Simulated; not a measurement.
# Y2C2Pt2Si, r2SCAN: a self-consistent calculation at fixed positions

Program: an electronic-structure code (development build), plane waves with its own PAW datasets. The cell is a crystal's, with a point defect. It was generated, and needn't be a real material.

## Input

Lengths are in Å, energies in eV and positions fractional. Keys for the starting density, mixing and convergence are left out.

```yaml
crystal:
  lattice:
    - [-0.039065, 3.471629, -0.009111]
    - [3.2632, -1.77206, 0.003942]
    - [0.491257, 0.019034, -9.424281]
  atoms:
    - { symbol: "Y", position: [0.135889, 0.298533, 0.861849] }
    - { symbol: "Y", position: [0.849202, 0.71004, 0.14166] }
    - { symbol: C, position: [0.415238, 0.846333, 0.966667] }
    - { symbol: C, position: [0.583842, 0.152423, 0.027935] }
    - { symbol: Pt, position: [0.164494, 0.339766, 0.335332] }
    - { symbol: Pt, position: [0.839199, 0.662386, 0.667814] }
    - { symbol: Si, position: [0.579693, 0.102082, 0.531337] }
kpoints:
  mp_grid: { grid: [6, 6, 2], shift: [0.5, 0.0, 0.0] }
magnetization:
  spin_polarized: false
scf:
  occupations: { method: methfessel_paxton, width: 0.0107 }
  lower_state_search: "off"
hamiltonian:
  pseudopotentials: { kind: paw }
  xc: r2scan
total_charge: 1
basis:
  ecutwfc: 500
```

## Result

- Free energy: -33950.5502 eV per cell, -4850.0786 eV per atom (its zero depends on the PAW datasets)
- Energy extrapolated to zero smearing: -33950.5503 eV per cell
- Valence electrons: 69
- k-points at the start of the run: 36
- Spin: not polarised

Electrons near each atom are the smooth valence density's integral over a sphere (radii in Å: Y 1.40, C 1.06, Pt 1.40, Si 1.40). The spheres may overlap, only waves up to 11 Å⁻¹ are summed, and the values aren't ionic charges.

| Atom | Electrons |
|---|---|
| Y 1 | 9.35 |
| Y 2 | 9.23 |
| C 3 | 4.80 |
| C 4 | 4.78 |
| Pt 5 | 16.94 |
| Pt 6 | 17.20 |
| Si 7 | 3.32 |

Long-wave Fourier components of the smooth valence density, as its integral over the cell times exp(-iG·r), in electrons:

| h k l | d, Å | Re | Im |
|---|---|---|---|
| 0 0 1 | 9.424 | -0.31 | 0.81 |
| 0 0 2 | 4.712 | -9.19 | -0.29 |
| 0 1 0 | 3.239 | -11.7 | -0.56 |
| 0 0 3 | 3.141 | 16.4 | 0.57 |
| 0 1 1 | 3.113 | -3.19 | 0.69 |
| 1 -1 0 | 3.089 | 10.7 | 0.29 |
| 1 0 0 | 3.031 | 13.0 | 0.68 |
| 0 1 -1 | 3.015 | 14.7 | 0.68 |
| 1 -1 -1 | 2.953 | -14.1 | 1.21 |
| 1 -1 1 | 2.918 | 5.31 | -0.47 |
| 1 0 1 | 2.910 | -13.8 | 0.08 |
| 1 0 -1 | 2.861 | 4.24 | -0.29 |
| 0 1 2 | 2.737 | 30.2 | -1.49 |
| 1 -1 -2 | 2.608 | 13.3 | 0.49 |

This state isn't known to be the ground state.
